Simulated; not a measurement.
# Mo2Rb4O8, PBE: a self-consistent calculation at fixed positions

Program: an electronic-structure code (development build), plane waves with its own PAW datasets. The cell is strained, with displaced atoms. It was generated, and needn't be a real material.

## Input

Lengths are in Å, energies in eV and positions fractional. Keys for the starting density, mixing and convergence are left out.

```yaml
crystal:
  lattice:
    - [0.005395, 6.160183, -0.014881]
    - [6.381425, -3.074561, 0.000486]
    - [3.387057, 0.019752, -7.010478]
  atoms:
    - { symbol: Mo, position: [0.176972, 0.347863, 0.77301] }
    - { symbol: Mo, position: [0.823101, 0.661125, 0.213651] }
    - { symbol: Rb, position: [0.519977, 0.042046, 0.76366] }
    - { symbol: Rb, position: [0.5002, 0.94421, 0.244793] }
    - { symbol: O, position: [0.313982, 0.665222, 0.631894] }
    - { symbol: O, position: [0.6803, 0.33006, 0.398233] }
    - { symbol: O, position: [0.086924, 0.151499, 0.639284] }
    - { symbol: O, position: [0.918334, 0.829696, 0.350596] }
    - { symbol: Rb, position: [0.850138, 0.674364, 0.73683] }
    - { symbol: Rb, position: [0.161078, 0.309066, 0.274019] }
    - { symbol: O, position: [0.392895, 0.282459, 0.914895] }
    - { symbol: O, position: [0.073647, 0.704051, 0.078788] }
    - { symbol: O, position: [0.639095, 0.734859, 0.074467] }
    - { symbol: O, position: [0.89147, 0.282296, 0.948528] }
kpoints:
  mp_grid: { grid: [4, 3, 3], shift: [0.0, 0.5, 0.5] }
magnetization:
  spin_polarized: false
scf:
  occupations: { method: fermi_dirac }
  lower_state_search: "off"
hamiltonian:
  pseudopotentials: { kind: paw }
  xc: pbe
basis:
  ecutwfc: 420
```

## Result

- Free energy: -27528.4255 eV per cell, -1966.3161 eV per atom (its zero depends on the PAW datasets)
- Energy extrapolated to zero smearing: -27528.4255 eV per cell
- Valence electrons: 112
- k-points at the start of the run: 19
- Spin: not polarised

Electrons near each atom are the smooth valence density's integral over a sphere (radii in Å: Mo 1.40, Rb 1.40, O 0.95). The spheres may overlap, only waves up to 11 Å⁻¹ are summed, and the values aren't ionic charges.

| Atom | Electrons |
|---|---|
| Mo 1 | 13.31 |
| Mo 2 | 14.47 |
| Rb 3 | 7.50 |
| Rb 4 | 7.50 |
| O 5 | 5.63 |
| O 6 | 5.56 |
| O 7 | 5.57 |
| O 8 | 5.68 |
| Rb 9 | 7.50 |
| Rb 10 | 7.50 |
| O 11 | 5.63 |
| O 12 | 5.78 |
| O 13 | 5.83 |
| O 14 | 5.54 |

Long-wave Fourier components of the smooth valence density, as its integral over the cell times exp(-iG·r), in electrons:

| h k l | d, Å | Re | Im |
|---|---|---|---|
| 0 0 1 | 7.007 | 8.62 | 0.20 |
| 0 1 1 | 5.872 | 16.4 | 0.54 |
| 0 1 0 | 5.745 | -8.96 | 0.77 |
| 1 -1 0 | 5.430 | 9.10 | -0.72 |
| 1 0 0 | 5.428 | 10.5 | 2.30 |
| 1 0 1 | 4.808 | 18.8 | 1.27 |
| 1 -1 -1 | 4.785 | 13.3 | 1.00 |
| 1 -1 1 | 3.926 | -13.5 | -1.63 |
| 1 0 -1 | 3.911 | -19.1 | 3.99 |
| 0 1 2 | 3.822 | 23.5 | -2.49 |
| 0 1 -1 | 3.718 | -21.8 | 2.40 |
| 0 0 2 | 3.503 | -25.0 | -1.18 |
| 1 1 1 | 3.488 | -12.5 | 2.66 |
| 1 -2 -1 | 3.480 | -8.87 | -2.14 |

This state isn't known to be the ground state.
